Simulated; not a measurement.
# OFH, PBEsol: a self-consistent calculation at fixed positions

Program: an electronic-structure code (development build), plane waves with its own PAW datasets. The system is an isolated atom, molecule or cluster in a periodic box.

## Input

Lengths are in Å, energies in eV and positions fractional. Keys for the starting density, mixing and convergence are left out.

```yaml
crystal:
  lattice:
    - [9.773457, 0.0, 0.0]
    - [0.0, 10.600834, 0.0]
    - [0.0, 0.0, 11.16326]
  atoms:
    - { symbol: O, position: [0.503818226, 0.53848728, 0.466802773] }
    - { symbol: F, position: [0.492975281, 0.545500616, 0.568399141] }
    - { symbol: H, position: [0.507024719, 0.454499384, 0.431600859] }
kpoints:
  mp_grid: { grid: [1, 1, 1], shift: [0.0, 0.0, 0.0] }
magnetization:
  spin_polarized: false
scf:
  occupations: { method: fermi_dirac }
  lower_state_search: "off"
hamiltonian:
  pseudopotentials: { kind: paw }
  xc: pbesol
basis:
  ecutwfc: 420
```

## Result

- Free energy: -1370.2640 eV per cell, -456.7547 eV per atom (its zero depends on the PAW datasets)
- Energy extrapolated to zero smearing: -1370.2640 eV per cell
- Valence electrons: 14
- k-points at the start of the run: 1
- Spin: not polarised

Electrons near each atom are the smooth valence density's integral over a sphere (radii in Å: O 0.95, F 0.96, H 0.66). The spheres may overlap, only waves up to 11 Å⁻¹ are summed, and the values aren't ionic charges.

| Atom | Electrons |
|---|---|
| O 1 | 6.64 |
| F 2 | 7.36 |
| H 3 | 1.04 |

Long-wave Fourier components of the smooth valence density, as its integral over the cell times exp(-iG·r), in electrons:

| h k l | d, Å | Re | Im |
|---|---|---|---|
| 0 0 1 | 11.163 | -12.8 | 1.29 |
| 0 1 0 | 10.601 | -13.1 | 3.23 |
| 1 0 0 | 9.774 | -13.5 | -0.12 |
| 0 1 1 | 7.687 | 11.5 | -4.16 |
| 0 1 -1 | 7.687 | 12.6 | -1.75 |
| 1 0 1 | 7.353 | 12.5 | -1.17 |
| 1 0 -1 | 7.353 | 12.2 | 1.37 |
| 1 1 0 | 7.186 | 12.8 | -3.00 |
| 1 -1 0 | 7.186 | 12.6 | 3.24 |
| 1 1 1 | 6.042 | -11.3 | 3.99 |
| 1 1 -1 | 6.042 | -12.1 | 1.54 |
| 1 -1 1 | 6.042 | -12.3 | -1.80 |
| 1 -1 -1 | 6.042 | -10.9 | -4.10 |
| 0 0 2 | 5.582 | 9.69 | -2.06 |

This state isn't known to be the ground state.
